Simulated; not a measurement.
# Ru2Co4Ge2Sn2Li2Ag2, r2SCAN: a self-consistent calculation at fixed positions

Program: an electronic-structure code (development build), plane waves with its own PAW datasets. The cell is a stack of two films. It was generated, and needn't be a real material.

## Input

Lengths are in Å, energies in eV and positions fractional. Keys for the starting density, mixing and convergence are left out.

```yaml
crystal:
  lattice:
    - [4.204653, -0.055705, 0.003452]
    - [-0.082984, 6.240303, -0.008024]
    - [0.007098, -0.011076, 8.581992]
  atoms:
    - { symbol: Ru, position: [0.873936, 0.258986, 0.102921] }
    - { symbol: Ru, position: [0.391328, 0.755693, 0.305605] }
    - { symbol: Co, position: [0.404706, 0.506096, 0.097877] }
    - { symbol: Co, position: [0.899541, 0.021006, 0.3065] }
    - { symbol: Co, position: [0.37609, 0.996572, 0.094563] }
    - { symbol: Co, position: [0.836019, 0.495056, 0.316387] }
    - { symbol: Ge, position: [0.888364, 0.767235, 0.117759] }
    - { symbol: Ge, position: [0.383401, 0.257288, 0.302761] }
    - { symbol: Sn, position: [0.701386, 0.27937, 0.547723] }
    - { symbol: Sn, position: [0.196116, 0.758668, 0.698278] }
    - { symbol: Li, position: [0.726387, 0.990842, 0.874851] }
    - { symbol: Li, position: [0.73356, 0.462606, 0.871928] }
    - { symbol: Ag, position: [0.730493, 0.664387, 0.548356] }
    - { symbol: Ag, position: [0.205412, 0.1656, 0.714345] }
kpoints:
  mp_grid: { grid: [4, 3, 2], shift: [0.5, 0.0, 0.5] }
magnetization:
  spin_polarized: false
scf:
  occupations: { method: fermi_dirac }
  lower_state_search: "off"
hamiltonian:
  pseudopotentials: { kind: paw }
  xc: r2scan
basis:
  ecutwfc: 500
```

## Result

- Free energy: -68600.5455 eV per cell, -4900.0390 eV per atom (its zero depends on the PAW datasets)
- Energy extrapolated to zero smearing: -68600.2704 eV per cell
- Valence electrons: 200
- k-points at the start of the run: 12
- Spin: not polarised

Electrons near each atom are the smooth valence density's integral over a sphere (radii in Å: Ru 1.40, Co 1.39, Ge 1.40, Sn 1.40, Li 1.40, Ag 1.40). The spheres may overlap, only waves up to 11 Å⁻¹ are summed, and the values aren't ionic charges.

| Atom | Electrons |
|---|---|
| Ru 1 | 15.30 |
| Ru 2 | 15.29 |
| Co 3 | 16.83 |
| Co 4 | 16.98 |
| Co 5 | 16.82 |
| Co 6 | 17.27 |
| Ge 7 | 13.27 |
| Ge 8 | 13.34 |
| Sn 9 | 12.61 |
| Sn 10 | 12.38 |
| Li 11 | 2.92 |
| Li 12 | 2.81 |
| Ag 13 | 18.62 |
| Ag 14 | 18.23 |

Long-wave Fourier components of the smooth valence density, as its integral over the cell times exp(-iG·r), in electrons:

| h k l | d, Å | Re | Im |
|---|---|---|---|
| 0 0 1 | 8.582 | -6.86 | -50.4 |
| 0 1 0 | 6.239 | -1.21 | -2.03 |
| 0 1 -1 | 5.052 | 7.62 | -9.49 |
| 0 1 1 | 5.040 | 11.3 | 0.92 |
| 0 0 2 | 4.291 | -25.5 | -38.3 |
| 1 0 0 | 4.204 | -1.67 | 8.37 |
| 1 0 1 | 3.777 | 12.8 | -13.4 |
| 1 0 -1 | 3.773 | -21.0 | -25.1 |
| 0 1 -2 | 3.540 | -18.5 | 5.54 |
| 0 1 2 | 3.531 | -10.6 | 5.62 |
| 1 -1 0 | 3.530 | 12.3 | -19.6 |
| 1 1 0 | 3.444 | 6.24 | -22.6 |
| 1 -1 1 | 3.268 | 1.68 | 13.5 |
| 1 -1 -1 | 3.261 | -12.4 | 8.80 |

This state isn't known to be the ground state.
